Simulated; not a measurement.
# F6CaPb, r2SCAN: a self-consistent calculation at fixed positions

Program: an electronic-structure code (development build), plane waves with its own PAW datasets. The cell is strained, with displaced atoms. It was generated, and needn't be a real material.

## Input

Lengths are in Å, energies in eV and positions fractional. Keys for the starting density, mixing and convergence are left out.

```yaml
crystal:
  lattice:
    - [0.049589, 4.139328, 4.133444]
    - [4.259774, -0.092554, 4.275586]
    - [4.212123, 4.23382, -0.044903]
  atoms:
    - { symbol: F, position: [0.739906, 0.273568, 0.245716] }
    - { symbol: F, position: [0.256916, 0.733176, 0.252941] }
    - { symbol: F, position: [0.246549, 0.77162, 0.747729] }
    - { symbol: F, position: [0.747918, 0.254129, 0.757663] }
    - { symbol: F, position: [0.23952, 0.263521, 0.768256] }
    - { symbol: F, position: [0.75377, 0.749374, 0.244702] }
    - { symbol: Ca, position: [0.493784, 0.51035, 0.497392] }
    - { symbol: Pb, position: [0.986073, 0.991857, 0.008605] }
kpoints:
  mp_grid: { grid: [4, 4, 4], shift: [0.5, 0.0, 0.0] }
magnetization:
  spin_polarized: false
scf:
  occupations: { method: fermi_dirac, width: 0.107 }
  lower_state_search: "off"
hamiltonian:
  pseudopotentials: { kind: paw }
  xc: r2scan
basis:
  ecutwfc: 500
```

## Result

- Free energy: -18606.0228 eV per cell, -2325.7529 eV per atom (its zero depends on the PAW datasets)
- Energy extrapolated to zero smearing: -18606.0228 eV per cell
- Valence electrons: 66
- k-points at the start of the run: 32
- Spin: not polarised

Electrons near each atom are the smooth valence density's integral over a sphere (radii in Å: F 0.96, Ca 1.40, Pb 1.40). The spheres may overlap, only waves up to 11 Å⁻¹ are summed, and the values aren't ionic charges.

| Atom | Electrons |
|---|---|
| F 1 | 6.72 |
| F 2 | 6.73 |
| F 3 | 6.75 |
| F 4 | 6.73 |
| F 5 | 6.71 |
| F 6 | 6.76 |
| Ca 7 | 8.97 |
| Pb 8 | 12.01 |

Long-wave Fourier components of the smooth valence density, as its integral over the cell times exp(-iG·r), in electrons:

| h k l | d, Å | Re | Im |
|---|---|---|---|
| 0 1 0 | 4.985 | 1.22 | 0.94 |
| 0 0 1 | 4.910 | 3.97 | -0.70 |
| 1 1 1 | 4.842 | 2.67 | 0.87 |
| 1 0 0 | 4.766 | 2.60 | 0.56 |
| 1 0 1 | 4.230 | 29.0 | 1.87 |
| 1 1 0 | 4.223 | 28.9 | 0.42 |
| 0 1 1 | 4.210 | 28.9 | 0.23 |
| 0 1 -1 | 3.057 | 1.87 | -2.30 |
| 1 2 1 | 3.017 | 2.21 | 4.47 |
| 1 1 2 | 2.986 | 1.81 | 0.27 |
| 1 -1 0 | 2.982 | 2.07 | 0.11 |
| 1 0 -1 | 2.948 | 1.90 | 0.45 |
| 2 1 1 | 2.925 | 1.74 | 1.70 |
| 1 2 0 | 2.594 | 0.81 | 1.55 |

This state isn't known to be the ground state.
